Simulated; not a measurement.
# MnO6MoBa2, r2SCAN: a self-consistent calculation at fixed positions

Program: an electronic-structure code (development build), plane waves with its own PAW datasets. The cell matches entry 1533568 of the Crystallography Open Database, at 0.977 times its volume per atom.

## Input

Lengths are in Å, energies in eV and positions fractional. Keys for the starting density, mixing and convergence are left out.

```yaml
crystal:
  lattice:
    - [0.0, 4.052184, 4.052184]
    - [4.052184, 0.0, 4.052184]
    - [4.052184, 4.052184, 0.0]
  atoms:
    - { symbol: Mn, position: [0.0, 0.0, 0.0] }
    - { symbol: O, position: [0.7357, 0.2643, 0.2643] }
    - { symbol: O, position: [0.2643, 0.7357, 0.2643] }
    - { symbol: O, position: [0.2643, 0.7357, 0.7357] }
    - { symbol: O, position: [0.7357, 0.2643, 0.7357] }
    - { symbol: O, position: [0.2643, 0.2643, 0.7357] }
    - { symbol: O, position: [0.7357, 0.7357, 0.2643] }
    - { symbol: Mo, position: [0.5, 0.5, 0.5] }
    - { symbol: Ba, position: [0.25, 0.25, 0.25] }
    - { symbol: Ba, position: [0.75, 0.75, 0.75] }
kpoints:
  mp_grid: { grid: [4, 4, 4], shift: [0.0, 0.0, 0.0] }
magnetization:
  spin_polarized: false
scf:
  occupations: { method: fermi_dirac, width: 0.1059 }
  lower_state_search: "off"
hamiltonian:
  pseudopotentials: { kind: paw }
  xc: r2scan
basis:
  ecutwfc: 500
```

## Result

- Free energy: -24220.7981 eV per cell, -2422.0798 eV per atom (its zero depends on the PAW datasets)
- Energy extrapolated to zero smearing: -24220.6935 eV per cell
- Valence electrons: 85
- k-points at the start of the run: 8
- Spin: not polarised

Electrons near each atom are the smooth valence density's integral over a sphere (radii in Å: Mn 1.40, O 0.95, Mo 1.40, Ba 1.40). The spheres may overlap, only waves up to 11 Å⁻¹ are summed, and the values aren't ionic charges.

| Atom | Electrons |
|---|---|
| Mn 1 | 14.36 |
| O 2 | 5.75 |
| O 3 | 5.75 |
| O 4 | 5.75 |
| O 5 | 5.75 |
| O 6 | 5.75 |
| O 7 | 5.75 |
| Mo 8 | 13.86 |
| Ba 9 | 7.40 |
| Ba 10 | 7.40 |

Long-wave Fourier components of the smooth valence density, as its integral over the cell times exp(-iG·r), in electrons:

| h k l | d, Å | Re | Im |
|---|---|---|---|
| 0 0 1 | 4.679 | -0.76 | 0.00 |
| 0 1 0 | 4.679 | -0.76 | 0.00 |
| 1 0 0 | 4.679 | -0.76 | 0.00 |
| 1 1 1 | 4.679 | -0.76 | 0.00 |
| 0 1 1 | 4.052 | 21.4 | 0.00 |
| 1 0 1 | 4.052 | 21.4 | 0.00 |
| 1 1 0 | 4.052 | 21.4 | 0.00 |
| 0 1 -1 | 2.865 | 14.9 | 0.00 |
| 1 0 -1 | 2.865 | 14.9 | 0.00 |
| 1 1 2 | 2.865 | 14.9 | 0.00 |
| 1 2 1 | 2.865 | 14.9 | 0.00 |
| 1 -1 0 | 2.865 | 14.9 | 0.00 |
| 2 1 1 | 2.865 | 14.9 | 0.00 |
| 0 1 2 | 2.444 | 3.78 | 0.00 |

This state isn't known to be the ground state.
